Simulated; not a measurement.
# Sr4Zn2N4, a composed functional: a self-consistent calculation at fixed positions

Program: an electronic-structure code (development build), plane waves with its own PAW datasets. The cell is strained, with displaced atoms. It was generated, and needn't be a real material.

## Input

Lengths are in Å, energies in eV and positions fractional. Keys for the starting density, mixing and convergence are left out.

```yaml
crystal:
  lattice:
    - [-2.051909, 1.982742, 6.54443]
    - [3.986282, 0.005409, -0.036658]
    - [0.010817, 7.831107, 0.033001]
  atoms:
    - { symbol: Sr, position: [0.694336, 0.355952, 0.335937] }
    - { symbol: Sr, position: [0.663125, 0.355768, 0.82104] }
    - { symbol: Sr, position: [0.349257, 0.672286, 0.145392] }
    - { symbol: Sr, position: [0.319952, 0.595191, 0.677004] }
    - { symbol: Zn, position: [0.014661, 0.004241, 0.991427] }
    - { symbol: Zn, position: [0.976475, 0.023772, 0.500271] }
    - { symbol: "N", position: [0.307697, 0.134757, 0.912674] }
    - { symbol: "N", position: [0.296338, 0.196513, 0.412132] }
    - { symbol: "N", position: [0.68281, 0.83308, 0.576982] }
    - { symbol: "N", position: [0.692284, 0.827425, 0.081361] }
kpoints:
  mp_grid: { grid: [3, 5, 3], shift: [0.5, 0.5, 0.0] }
magnetization:
  spin_polarized: false
scf:
  occupations: { method: fermi_dirac }
  lower_state_search: "off"
hamiltonian:
  pseudopotentials: { kind: paw }
  xc: { exchange: { slater: 0.7, b88: 0.3 }, correlation: pbesol }
basis:
  ecutwfc: 420
```

## Result

- Free energy: -21826.6157 eV per cell, -2182.6616 eV per atom (its zero depends on the PAW datasets)
- Energy extrapolated to zero smearing: -21826.6111 eV per cell
- Valence electrons: 84
- k-points at the start of the run: 23
- Spin: not polarised

Electrons near each atom are the smooth valence density's integral over a sphere (radii in Å: Sr 1.40, Zn 1.40, N 1.02). The spheres may overlap, only waves up to 11 Å⁻¹ are summed, and the values aren't ionic charges.

| Atom | Electrons |
|---|---|
| Sr 1 | 8.08 |
| Sr 2 | 8.17 |
| Sr 3 | 8.19 |
| Sr 4 | 8.17 |
| Zn 5 | 11.44 |
| Zn 6 | 11.45 |
| N 7 | 4.71 |
| N 8 | 4.53 |
| N 9 | 4.69 |
| N 10 | 4.60 |

Long-wave Fourier components of the smooth valence density, as the integral over the cell of the density times exp(-iG·r), in electrons:

| h k l | d, Å | Re | Im |
|---|---|---|---|
| 0 0 1 | 7.482 | 0.64 | 1.74 |
| 1 0 0 | 6.517 | -0.51 | 0.97 |
| 1 0 1 | 5.842 | 0.03 | -4.40 |
| 1 0 -1 | 4.323 | -2.85 | -3.27 |
| 1 -1 0 | 3.832 | 20.1 | 3.14 |
| 0 1 0 | 3.792 | 11.8 | -2.11 |
| 1 0 2 | 3.759 | 16.7 | 2.26 |
| 0 0 2 | 3.741 | 15.3 | 0.78 |
| 1 -1 1 | 3.525 | -0.71 | -2.26 |
| 0 1 1 | 3.518 | 2.81 | 2.69 |
| 2 0 1 | 3.374 | 3.30 | -2.02 |
| 1 -1 -1 | 3.306 | -1.23 | -5.08 |
| 0 1 -1 | 3.261 | 0.75 | 4.31 |
| 2 0 0 | 3.258 | -5.83 | 1.13 |

This state isn't known to be the ground state.
